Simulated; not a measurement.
# Li2As2S6, r2SCAN: a self-consistent calculation at fixed positions

Program: an electronic-structure code (development build), plane waves with its own PAW datasets. The cell is a known structure type with other elements put in, at an estimated volume. It was generated, and needn't be a real material.

## Input

Lengths are in Å, energies in eV and positions fractional. Keys for the starting density, mixing and convergence are left out.

```yaml
crystal:
  lattice:
    - [5.601382, 3.530973, 0.0]
    - [5.601382, -3.530973, 0.0]
    - [3.825555, 0.0, -5.349059]
  atoms:
    - { symbol: Li, position: [0.2407, 0.7593, 0.0] }
    - { symbol: Li, position: [0.7593, 0.2407, 0.0] }
    - { symbol: As, position: [0.1539, 0.1539, 0.4194] }
    - { symbol: As, position: [0.8461, 0.8461, 0.5806] }
    - { symbol: S, position: [0.7788, 0.2212, 0.5] }
    - { symbol: S, position: [0.2212, 0.7788, 0.5] }
    - { symbol: S, position: [0.1978, 0.1978, 0.6739] }
    - { symbol: S, position: [0.8022, 0.8022, 0.3261] }
    - { symbol: S, position: [0.3192, 0.3192, 0.0615] }
    - { symbol: S, position: [0.6808, 0.6808, 0.9385] }
kpoints:
  mp_grid: { grid: [3, 3, 4], shift: [0.5, 0.5, 0.5] }
magnetization:
  spin_polarized: false
scf:
  occupations: { method: gaussian, width: 0.0208 }
  lower_state_search: "off"
hamiltonian:
  pseudopotentials: { kind: paw }
  xc: r2scan
basis:
  ecutwfc: 500
```

## Result

- Free energy: -15577.8296 eV per cell, -1557.7830 eV per atom (its zero depends on the PAW datasets)
- Energy extrapolated to zero smearing: -15577.8296 eV per cell
- Valence electrons: 72
- k-points at the start of the run: 12
- Spin: not polarised

Electrons near each atom are the smooth valence density's integral over a sphere (radii in Å: Li 1.40, As 1.40, S 1.32). The spheres may overlap, only waves up to 11 Å⁻¹ are summed, and the values aren't ionic charges.

| Atom | Electrons |
|---|---|
| Li 1 | 2.55 |
| Li 2 | 2.55 |
| As 3 | 15.23 |
| As 4 | 15.23 |
| S 5 | 5.56 |
| S 6 | 5.56 |
| S 7 | 5.56 |
| S 8 | 5.56 |
| S 9 | 5.61 |
| S 10 | 5.61 |

Long-wave Fourier components of the smooth valence density, as its integral over the cell times exp(-iG·r), in electrons:

| h k l | d, Å | Re | Im |
|---|---|---|---|
| 0 1 0 | 5.582 | 15.7 | 0.00 |
| 1 0 0 | 5.582 | 15.7 | 0.00 |
| 0 0 1 | 5.349 | -22.4 | 0.00 |
| 1 1 1 | 5.316 | -2.51 | 0.00 |
| 1 0 1 | 4.813 | -23.9 | 0.00 |
| 0 1 1 | 4.813 | -23.9 | 0.00 |
| 1 1 0 | 4.556 | -8.14 | 0.00 |
| 1 -1 0 | 3.531 | 25.1 | 0.00 |
| 0 1 -1 | 3.317 | -9.26 | 0.00 |
| 1 0 -1 | 3.317 | -9.26 | 0.00 |
| 1 2 1 | 3.301 | 20.0 | 0.00 |
| 2 1 1 | 3.301 | 20.0 | 0.00 |
| 1 1 2 | 3.288 | 22.6 | 0.00 |
| 1 -1 1 | 2.947 | -13.8 | 0.00 |

This state isn't known to be the ground state.
